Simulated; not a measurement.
# Li2N2O6, r2SCAN: a self-consistent calculation at fixed positions

Program: an electronic-structure code (development build), plane waves with its own PAW datasets. The cell is strained, with displaced atoms. It was generated, and needn't be a real material.

## Input

Lengths are in Å, energies in eV and positions fractional. Keys for the starting density, mixing and convergence are left out.

```yaml
crystal:
  lattice:
    - [1.909095, -4.284805, -0.012727]
    - [-0.00072, 2.556101, -3.895278]
    - [5.733839, -0.011063, -0.00618]
  atoms:
    - { symbol: Li, position: [0.011559, 0.010596, 0.992787] }
    - { symbol: Li, position: [0.001187, 0.504788, 0.493046] }
    - { symbol: "N", position: [0.491036, 0.750311, 0.747852] }
    - { symbol: "N", position: [0.487272, 0.236271, 0.262209] }
    - { symbol: O, position: [0.9768, 0.745792, 0.755291] }
    - { symbol: O, position: [0.50051, 0.23495, 0.754852] }
    - { symbol: O, position: [0.019256, 0.266528, 0.74174] }
    - { symbol: O, position: [0.018183, 0.255149, 0.247123] }
    - { symbol: O, position: [0.504878, 0.768651, 0.243045] }
    - { symbol: O, position: [0.992595, 0.754785, 0.249746] }
kpoints:
  mp_grid: { grid: [5, 5, 4], shift: [0.5, 0.0, 0.0] }
magnetization:
  spin_polarized: false
scf:
  occupations: { method: fermi_dirac }
  lower_state_search: "off"
hamiltonian:
  pseudopotentials: { kind: paw }
  xc: r2scan
basis:
  ecutwfc: 500
```

## Result

- Free energy: -4557.2966 eV per cell, -455.7297 eV per atom (its zero depends on the PAW datasets)
- Energy extrapolated to zero smearing: -4557.1448 eV per cell
- Valence electrons: 52
- k-points at the start of the run: 51
- Spin: not polarised

Electrons near each atom are the smooth valence density's integral over a sphere (radii in Å: Li 1.40, N 1.02, O 0.95). The spheres may overlap, only waves up to 11 Å⁻¹ are summed, and the values aren't ionic charges.

| Atom | Electrons |
|---|---|
| Li 1 | 5.48 |
| Li 2 | 5.27 |
| N 3 | 3.91 |
| N 4 | 3.91 |
| O 5 | 5.24 |
| O 6 | 5.25 |
| O 7 | 5.24 |
| O 8 | 5.25 |
| O 9 | 5.24 |
| O 10 | 5.25 |

Long-wave Fourier components of the smooth valence density, as its integral over the cell times exp(-iG·r), in electrons:

| h k l | d, Å | Re | Im |
|---|---|---|---|
| 0 0 1 | 5.057 | 0.03 | 0.01 |
| 1 0 1 | 3.925 | -0.43 | -0.15 |
| 1 -1 0 | 3.912 | 0.31 | -0.04 |
| 0 1 0 | 3.902 | 0.71 | -0.05 |
| 1 0 0 | 3.585 | 6.66 | -0.69 |
| 1 -1 1 | 3.568 | 6.69 | -0.16 |
| 0 1 1 | 3.565 | 6.73 | -0.41 |
| 1 0 2 | 2.771 | 1.30 | 0.04 |
| 1 -1 -1 | 2.769 | 1.35 | 0.10 |
| 0 1 -1 | 2.764 | 1.37 | 1.00 |
| 0 0 2 | 2.528 | -23.3 | 0.24 |
| 1 0 -1 | 2.433 | 0.24 | 0.00 |
| 0 1 2 | 2.426 | -0.25 | -0.05 |
| 1 -1 2 | 2.426 | 1.45 | -0.05 |

This state isn't known to be the ground state.
